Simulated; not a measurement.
# As2Na6, PBE: a self-consistent calculation at fixed positions

Program: an electronic-structure code (development build), plane waves with its own PAW datasets. The cell is a known structure type with other elements put in, at an estimated volume. It was generated, and needn't be a real material.

## Input

Lengths are in Å, energies in eV and positions fractional. Keys for the starting density, mixing and convergence are left out.

```yaml
crystal:
  lattice:
    - [5.073432, 0.0, 0.0]
    - [-2.536716, 4.393725, 0.0]
    - [0.0, 0.0, 8.962044]
  atoms:
    - { symbol: As, position: [0.3333, 0.6667, 0.25] }
    - { symbol: As, position: [0.6666, 0.3333, 0.75] }
    - { symbol: Na, position: [0.0, 0.0, 0.25] }
    - { symbol: Na, position: [0.0, 0.0, 0.75] }
    - { symbol: Na, position: [0.3333, 0.6667, 0.583] }
    - { symbol: Na, position: [0.6666, 0.3333, 0.083] }
    - { symbol: Na, position: [0.3333, 0.6667, 0.917] }
    - { symbol: Na, position: [0.6667, 0.3334, 0.417] }
kpoints:
  mp_grid: { grid: [4, 4, 2], shift: [0.0, 0.0, 0.0] }
magnetization:
  spin_polarized: false
scf:
  occupations: { method: fermi_dirac }
  lower_state_search: "off"
hamiltonian:
  pseudopotentials: { kind: paw }
  xc: pbe
basis:
  ecutwfc: 420
```

## Result

- Free energy: -18634.1173 eV per cell, -2329.2647 eV per atom (its zero depends on the PAW datasets)
- Energy extrapolated to zero smearing: -18634.1052 eV per cell
- Valence electrons: 84
- k-points at the start of the run: 20
- Spin: not polarised

Electrons near each atom are the smooth valence density's integral over a sphere (radii in Å: As 1.40, Na 1.40). The spheres may overlap, only waves up to 11 Å⁻¹ are summed, and the values aren't ionic charges.

| Atom | Electrons |
|---|---|
| As 1 | 13.97 |
| As 2 | 13.97 |
| Na 3 | 8.33 |
| Na 4 | 8.33 |
| Na 5 | 8.28 |
| Na 6 | 8.28 |
| Na 7 | 8.28 |
| Na 8 | 8.28 |

Long-wave Fourier components of the smooth valence density, as its integral over the cell times exp(-iG·r), in electrons:

| h k l | d, Å | Re | Im |
|---|---|---|---|
| 0 0 2 | 4.481 | -25.1 | 0.00 |
| 0 1 0 | 4.394 | -12.5 | 0.00 |
| 1 0 0 | 4.394 | -12.5 | -0.01 |
| 1 -1 0 | 4.394 | -12.5 | -0.01 |
| 0 1 1 | 3.945 | 7.94 | 0.00 |
| 0 1 -1 | 3.945 | -7.94 | 0.00 |
| 1 0 1 | 3.945 | -7.94 | -0.01 |
| 1 0 -1 | 3.945 | 7.93 | 0.00 |
| 1 -1 1 | 3.945 | 7.94 | 0.00 |
| 1 -1 -1 | 3.945 | -7.94 | 0.00 |
| 0 1 2 | 3.137 | -10.1 | 0.00 |
| 0 1 -2 | 3.137 | -10.1 | 0.00 |
| 1 0 2 | 3.137 | -10.1 | 0.01 |
| 1 0 -2 | 3.137 | -10.1 | 0.00 |

This state isn't known to be the ground state.
